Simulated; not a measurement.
# Na6O5Pb, PBEsol: a self-consistent calculation at fixed positions

Program: an electronic-structure code (development build), plane waves with its own PAW datasets. The cell is strained, with displaced atoms. It was generated, and needn't be a real material.

## Input

Lengths are in Å, energies in eV and positions fractional. Keys for the starting density, mixing and convergence are left out.

```yaml
crystal:
  lattice:
    - [-0.066524, 0.025621, 5.32179]
    - [3.643536, -3.74574, 2.596858]
    - [3.709995, 3.745675, -2.689321]
  atoms:
    - { symbol: Na, position: [0.323862, 0.992636, 0.619066] }
    - { symbol: Na, position: [0.299382, 0.427565, 0.019782] }
    - { symbol: Na, position: [0.695014, 0.007755, 0.421375] }
    - { symbol: Na, position: [0.722871, 0.588233, 0.002195] }
    - { symbol: O, position: [0.982137, 0.281172, 0.254179] }
    - { symbol: O, position: [0.283144, 0.715157, 0.272593] }
    - { symbol: O, position: [0.978716, 0.720807, 0.730226] }
    - { symbol: O, position: [0.735552, 0.272226, 0.735718] }
    - { symbol: O, position: [0.451133, 0.986817, 0.997317] }
    - { symbol: Na, position: [0.726985, 0.50197, 0.483368] }
    - { symbol: Na, position: [0.240717, 0.523887, 0.502243] }
    - { symbol: Pb, position: [0.040946, 0.998297, 0.994874] }
kpoints:
  mp_grid: { grid: [4, 4, 4], shift: [0.0, 0.5, 0.5] }
magnetization:
  spin_polarized: false
scf:
  occupations: { method: gaussian, width: 0.0139 }
  lower_state_search: "off"
hamiltonian:
  pseudopotentials: { kind: paw }
  xc: pbesol
basis:
  ecutwfc: 420
```

## Result

- Free energy: -23415.0117 eV per cell, -1951.2510 eV per atom (its zero depends on the PAW datasets)
- Energy extrapolated to zero smearing: -23415.0117 eV per cell
- Valence electrons: 98
- k-points at the start of the run: 32
- Spin: not polarised

Electrons near each atom are the smooth valence density's integral over a sphere (radii in Å: Na 1.40, O 0.95, Pb 1.40). The spheres may overlap, only waves up to 11 Å⁻¹ are summed, and the values aren't ionic charges.

| Atom | Electrons |
|---|---|
| Na 1 | 8.63 |
| Na 2 | 8.75 |
| Na 3 | 8.63 |
| Na 4 | 8.75 |
| O 5 | 5.68 |
| O 6 | 5.71 |
| O 7 | 5.70 |
| O 8 | 5.71 |
| O 9 | 5.66 |
| Na 10 | 8.96 |
| Na 11 | 8.80 |
| Pb 12 | 12.60 |

Long-wave Fourier components of the smooth valence density, as the integral over the cell of the density times exp(-iG·r), in electrons:

| h k l | d, Å | Re | Im |
|---|---|---|---|
| 0 0 1 | 5.256 | 1.68 | 0.24 |
| 0 1 0 | 5.255 | -1.34 | 2.47 |
| 1 0 -1 | 4.362 | 8.24 | -5.04 |
| 1 0 0 | 4.362 | 3.39 | -2.19 |
| 1 1 -1 | 4.323 | 4.13 | -3.95 |
| 1 1 0 | 4.260 | 5.68 | -4.11 |
| 0 1 -1 | 3.758 | 5.39 | -4.54 |
| 0 1 1 | 3.676 | 3.80 | 3.17 |
| 1 -1 0 | 2.858 | -4.71 | -2.14 |
| 1 -1 -1 | 2.840 | -0.88 | -3.17 |
| 1 1 -2 | 2.837 | -0.62 | -2.12 |
| 1 0 -2 | 2.829 | 1.63 | -1.83 |
| 1 0 1 | 2.829 | 1.83 | -3.69 |
| 1 2 -1 | 2.808 | -1.21 | -5.69 |

This state isn't known to be the ground state.
